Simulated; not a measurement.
# Eu8In4, PBE: a self-consistent calculation at fixed positions

Program: an electronic-structure code (development build), plane waves with its own PAW datasets. The cell matches entry 8103657 of the Crystallography Open Database, at 0.973 times its volume per atom.

## Input

Lengths are in Å, energies in eV and positions fractional. Keys for the starting density, mixing and convergence are left out.

```yaml
crystal:
  lattice:
    - [7.377377, 0.0, 0.0]
    - [0.0, 5.522381, 0.0]
    - [0.0, 0.0, 10.212391]
  atoms:
    - { symbol: Eu, position: [0.1788, 0.25, 0.0704] }
    - { symbol: Eu, position: [0.3212, 0.75, 0.5704] }
    - { symbol: Eu, position: [0.6788, 0.25, 0.4296] }
    - { symbol: Eu, position: [0.8212, 0.75, 0.9296] }
    - { symbol: In, position: [0.2239, 0.25, 0.3936] }
    - { symbol: In, position: [0.2761, 0.75, 0.8936] }
    - { symbol: In, position: [0.7239, 0.25, 0.1064] }
    - { symbol: In, position: [0.7761, 0.75, 0.6064] }
    - { symbol: Eu, position: [0.0299, 0.25, 0.7021] }
    - { symbol: Eu, position: [0.4701, 0.75, 0.2021] }
    - { symbol: Eu, position: [0.5299, 0.25, 0.7979] }
    - { symbol: Eu, position: [0.9701, 0.75, 0.2979] }
kpoints:
  mp_grid: { grid: [3, 3, 2], shift: [0.5, 0.0, 0.5] }
magnetization:
  spin_polarized: false
scf:
  occupations: { method: fermi_dirac }
  lower_state_search: "off"
hamiltonian:
  pseudopotentials: { kind: paw }
  xc: pbe
basis:
  ecutwfc: 420
```

## Result

- Free energy: -92473.9798 eV per cell, -7706.1650 eV per atom (its zero depends on the PAW datasets)
- Energy extrapolated to zero smearing: -92470.4752 eV per cell
- Valence electrons: 188
- k-points at the start of the run: 4
- Spin: not polarised

Electrons near each atom are the smooth valence density's integral over a sphere (radii in Å: Eu 1.40, In 1.40). The spheres may overlap, only waves up to 11 Å⁻¹ are summed, and the values aren't ionic charges.

| Atom | Electrons |
|---|---|
| Eu 1 | 14.70 |
| Eu 2 | 14.70 |
| Eu 3 | 14.70 |
| Eu 4 | 14.70 |
| In 5 | 11.47 |
| In 6 | 11.47 |
| In 7 | 11.47 |
| In 8 | 11.47 |
| Eu 9 | 14.68 |
| Eu 10 | 14.68 |
| Eu 11 | 14.68 |
| Eu 12 | 14.68 |

Long-wave Fourier components of the smooth valence density, as its integral over the cell times exp(-iG·r), in electrons:

| h k l | d, Å | Re | Im |
|---|---|---|---|
| 1 0 1 | 5.980 | -0.05 | 0.00 |
| 1 0 -1 | 5.980 | -0.05 | 0.00 |
| 0 0 2 | 5.106 | -0.42 | 0.00 |
| 0 1 1 | 4.858 | 2.00 | 0.00 |
| 0 1 -1 | 4.858 | -2.00 | 0.00 |
| 1 0 2 | 4.199 | -2.09 | 0.00 |
| 1 0 -2 | 4.199 | 2.09 | 0.00 |
| 1 1 1 | 4.057 | -6.97 | 0.00 |
| 1 1 -1 | 4.057 | -6.97 | 0.00 |
| 1 -1 1 | 4.057 | 6.97 | 0.00 |
| 1 -1 -1 | 4.057 | 6.97 | 0.00 |
| 2 0 0 | 3.689 | -20.1 | 0.00 |
| 2 0 1 | 3.469 | -6.11 | 0.00 |
| 2 0 -1 | 3.469 | 6.11 | 0.00 |

This state isn't known to be the ground state.
